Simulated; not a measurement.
# S8Pd2P2Na2, PBE: a self-consistent calculation at fixed positions

Program: an electronic-structure code (development build), plane waves with its own PAW datasets. The cell is strained, with displaced atoms. It was generated, and needn't be a real material.

## Input

Lengths are in Å, energies in eV and positions fractional. Keys for the starting density, mixing and convergence are left out.

```yaml
crystal:
  lattice:
    - [-0.1121, 7.209279, -0.064997]
    - [7.204515, -0.1121, 0.001745]
    - [3.544748, 3.602984, -6.115647]
  atoms:
    - { symbol: S, position: [0.296494, 0.49866, 0.712495] }
    - { symbol: S, position: [0.488299, 0.010958, 0.709141] }
    - { symbol: S, position: [0.011461, 0.817893, 0.671933] }
    - { symbol: S, position: [0.780794, 0.305803, 0.693279] }
    - { symbol: S, position: [0.192919, 0.708234, 0.270542] }
    - { symbol: S, position: [0.014094, 0.216423, 0.247493] }
    - { symbol: S, position: [0.512516, 0.998199, 0.292281] }
    - { symbol: S, position: [0.698829, 0.51674, 0.289464] }
    - { symbol: Pd, position: [0.983415, 0.512059, 0.9943] }
    - { symbol: Pd, position: [0.471604, 0.004309, 0.009924] }
    - { symbol: P, position: [0.264949, 0.747143, 0.498153] }
    - { symbol: P, position: [0.752449, 0.25532, 0.475426] }
    - { symbol: Na, position: [0.278203, 0.260593, 0.492939] }
    - { symbol: Na, position: [0.734177, 0.747079, 0.494169] }
kpoints:
  mp_grid: { grid: [3, 3, 3], shift: [0.5, 0.5, 0.5] }
magnetization:
  spin_polarized: false
scf:
  occupations: { method: fermi_dirac }
  lower_state_search: "off"
hamiltonian:
  pseudopotentials: { kind: paw }
  xc: pbe
basis:
  ecutwfc: 420
```

## Result

- Free energy: -25652.9032 eV per cell, -1832.3502 eV per atom (its zero depends on the PAW datasets)
- Energy extrapolated to zero smearing: -25652.9011 eV per cell
- Valence electrons: 112
- k-points at the start of the run: 14
- Spin: not polarised

Electrons near each atom are the smooth valence density's integral over a sphere (radii in Å: S 1.32, Pd 1.40, P 1.39, Na 1.40). The spheres may overlap, only waves up to 11 Å⁻¹ are summed, and the values aren't ionic charges.

| Atom | Electrons |
|---|---|
| S 1 | 5.58 |
| S 2 | 5.62 |
| S 3 | 5.55 |
| S 4 | 5.53 |
| S 5 | 5.44 |
| S 6 | 5.47 |
| S 7 | 5.66 |
| S 8 | 5.59 |
| Pd 9 | 17.45 |
| Pd 10 | 17.55 |
| P 11 | 5.94 |
| P 12 | 5.88 |
| Na 13 | 8.23 |
| Na 14 | 8.25 |

Long-wave Fourier components of the smooth valence density, as the integral over the cell of the density times exp(-iG·r), in electrons:

| h k l | d, Å | Re | Im |
|---|---|---|---|
| 1 0 1 | 6.249 | 4.00 | -1.87 |
| 0 1 0 | 6.198 | -0.73 | 0.86 |
| 0 1 1 | 6.197 | 1.10 | -1.61 |
| 1 0 0 | 6.152 | -2.65 | -1.66 |
| 0 0 1 | 6.083 | -1.20 | -2.52 |
| 1 -1 0 | 5.175 | -33.2 | -6.93 |
| 1 1 1 | 5.016 | -33.8 | -2.68 |
| 1 -1 1 | 3.967 | -33.1 | -3.17 |
| 1 -1 -1 | 3.917 | -34.7 | -3.22 |
| 1 1 2 | 3.894 | -34.7 | -3.39 |
| 1 1 0 | 3.847 | -33.4 | -1.88 |
| 2 0 1 | 3.603 | 34.8 | 5.67 |
| 0 2 1 | 3.601 | 36.4 | -2.81 |
| 1 0 2 | 3.562 | -2.62 | -0.60 |

This state isn't known to be the ground state.
